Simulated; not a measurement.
# BPd2Nd2, r2SCAN: a self-consistent calculation at fixed positions

Program: an electronic-structure code (development build), plane waves with its own PAW datasets. The system is an isolated atom, molecule or cluster in a periodic box.

## Input

Lengths are in Å, energies in eV and positions fractional. Keys for the starting density, mixing and convergence are left out.

```yaml
crystal:
  lattice:
    - [13.003739, 0.0, 0.0]
    - [0.0, 13.003739, 0.0]
    - [0.0, 0.0, 13.003739]
  atoms:
    - { symbol: B, position: [0.5, 0.5, 0.5] }
    - { symbol: Pd, position: [0.64691475, 0.5, 0.584160677], spin: 1 }
    - { symbol: Nd, position: [0.64691475, 0.35308525, 0.415839323], spin: 3 }
    - { symbol: Pd, position: [0.5, 0.35308525, 0.584160677], spin: 1 }
    - { symbol: Nd, position: [0.35308525, 0.35308525, 0.415839323], spin: 3 }
kpoints:
  mp_grid: { grid: [1, 1, 1], shift: [0.0, 0.0, 0.0] }
magnetization:
  spin_polarized: true
scf:
  occupations: { method: gaussian, width: 0.0608 }
hamiltonian:
  pseudopotentials: { kind: paw }
  xc: r2scan
basis:
  ecutwfc: 500
```

## Result

- Free energy: -28811.7923 eV per cell, -5762.3585 eV per atom (its zero depends on the PAW datasets)
- Energy extrapolated to zero smearing: -28811.7919 eV per cell
- Valence electrons: 67
- k-points at the start of the run: 1
- Spin: collinear
- Total spin moment of the cell: about 9.0 μB

Electrons near each atom are the smooth valence density's integral over a sphere (radii in Å: B 1.15, Pd 1.40, Nd 1.40). The spheres may overlap, only waves up to 11 Å⁻¹ are summed, and the values aren't ionic charges. The spin moments are the program's own, from other spheres that don't overlap.

| Atom | Electrons | Spin moment, μB |
|---|---|---|
| B 1 | 2.36 | 0.07 |
| Pd 2 | 17.21 | -0.03 |
| Nd 3 | 11.63 | 3.79 |
| Pd 4 | 17.27 | -0.03 |
| Nd 5 | 11.60 | 3.84 |

Long-wave Fourier components of the smooth valence density, as its integral over the cell times exp(-iG·r), in electrons:

| h k l | d, Å | Re | Im |
|---|---|---|---|
| 0 0 1 | 13.004 | -56.2 | 4.77 |
| 0 1 0 | 13.004 | -47.2 | -34.9 |
| 1 0 0 | 13.004 | -47.5 | 14.1 |
| 0 1 1 | 9.195 | 36.9 | 22.7 |
| 0 1 -1 | 9.195 | 42.8 | 35.3 |
| 1 0 1 | 9.195 | 33.1 | -18.1 |
| 1 0 -1 | 9.195 | 47.0 | -5.65 |
| 1 1 0 | 9.195 | 32.9 | 12.1 |
| 1 -1 0 | 9.195 | 32.9 | -39.7 |
| 1 1 1 | 7.508 | -22.0 | -4.16 |
| 1 1 -1 | 7.508 | -33.6 | -15.8 |
| 1 -1 1 | 7.508 | -20.2 | 38.9 |
| 1 -1 -1 | 7.508 | -35.6 | 27.6 |
| 0 0 2 | 6.502 | 30.2 | -8.69 |

This state isn't known to be the ground state.
